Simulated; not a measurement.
# Cd2Cr4Te8, r2SCAN: a self-consistent calculation at fixed positions

Program: an electronic-structure code (development build), plane waves with its own PAW datasets. The cell is a known structure type with other elements put in, then strained and with its atoms displaced. It was generated, and needn't be a real material.

## Input

Lengths are in Å, energies in eV and positions fractional. Keys for the starting density, mixing and convergence are left out.

```yaml
crystal:
  lattice:
    - [-0.001767, 5.684173, 5.693591]
    - [5.68373, -0.001391, 5.693215]
    - [5.688381, 5.688447, -0.006042]
  atoms:
    - { symbol: Cd, position: [0.11534, 0.12099, 0.130919] }
    - { symbol: Cd, position: [0.888751, 0.871586, 0.865536] }
    - { symbol: Cr, position: [0.497265, 0.503147, 0.498674] }
    - { symbol: Cr, position: [0.006195, 0.495556, 0.505935] }
    - { symbol: Cr, position: [0.500523, 0.498882, 0.980016] }
    - { symbol: Cr, position: [0.506968, 0.993852, 0.506653] }
    - { symbol: Te, position: [0.241938, 0.251552, 0.276118] }
    - { symbol: Te, position: [0.282365, 0.736985, 0.738745] }
    - { symbol: Te, position: [0.254349, 0.274393, 0.711969] }
    - { symbol: Te, position: [0.733317, 0.291211, 0.732943] }
    - { symbol: Te, position: [0.695864, 0.252741, 0.280442] }
    - { symbol: Te, position: [0.740531, 0.743506, 0.728858] }
    - { symbol: Te, position: [0.254949, 0.725558, 0.253587] }
    - { symbol: Te, position: [0.723144, 0.741133, 0.294387] }
kpoints:
  mp_grid: { grid: [3, 3, 3], shift: [0.0, 0.0, 0.5] }
magnetization:
  spin_polarized: false
scf:
  occupations: { method: gaussian, width: 0.0392 }
  lower_state_search: "off"
hamiltonian:
  pseudopotentials: { kind: paw }
  xc: r2scan
basis:
  ecutwfc: 500
```

## Result

- Free energy: -86022.6369 eV per cell, -6144.4741 eV per atom (its zero depends on the PAW datasets)
- Energy extrapolated to zero smearing: -86022.6274 eV per cell
- Valence electrons: 224
- k-points at the start of the run: 14
- Spin: not polarised

Electrons near each atom are the smooth valence density's integral over a sphere (radii in Å: Cd 1.40, Cr 1.40, Te 1.40). The spheres may overlap, only waves up to 11 Å⁻¹ are summed, and the values aren't ionic charges.

| Atom | Electrons |
|---|---|
| Cd 1 | 18.92 |
| Cd 2 | 18.88 |
| Cr 3 | 13.27 |
| Cr 4 | 13.25 |
| Cr 5 | 13.16 |
| Cr 6 | 13.31 |
| Te 7 | 14.18 |
| Te 8 | 14.26 |
| Te 9 | 14.22 |
| Te 10 | 14.22 |
| Te 11 | 14.22 |
| Te 12 | 14.22 |
| Te 13 | 14.20 |
| Te 14 | 14.19 |

Long-wave Fourier components of the smooth valence density, as its integral over the cell times exp(-iG·r), in electrons:

| h k l | d, Å | Re | Im |
|---|---|---|---|
| 0 0 1 | 6.576 | -17.9 | 3.06 |
| 1 0 0 | 6.570 | -10.2 | -1.27 |
| 0 1 0 | 6.569 | -10.5 | 1.27 |
| 1 1 1 | 6.567 | 11.5 | 0.24 |
| 1 1 0 | 5.696 | 2.20 | -0.02 |
| 1 0 1 | 5.687 | 0.99 | -2.90 |
| 0 1 1 | 5.687 | -1.30 | -3.26 |
| 1 0 -1 | 4.027 | 34.6 | -2.47 |
| 0 1 -1 | 4.027 | 33.6 | 6.81 |
| 2 1 1 | 4.023 | -33.2 | 0.34 |
| 1 2 1 | 4.022 | -32.5 | -2.52 |
| 1 1 2 | 4.022 | -34.0 | 3.15 |
| 1 -1 0 | 4.020 | 33.3 | 1.69 |
| 1 1 -1 | 3.436 | 43.7 | -0.81 |

This state isn't known to be the ground state.
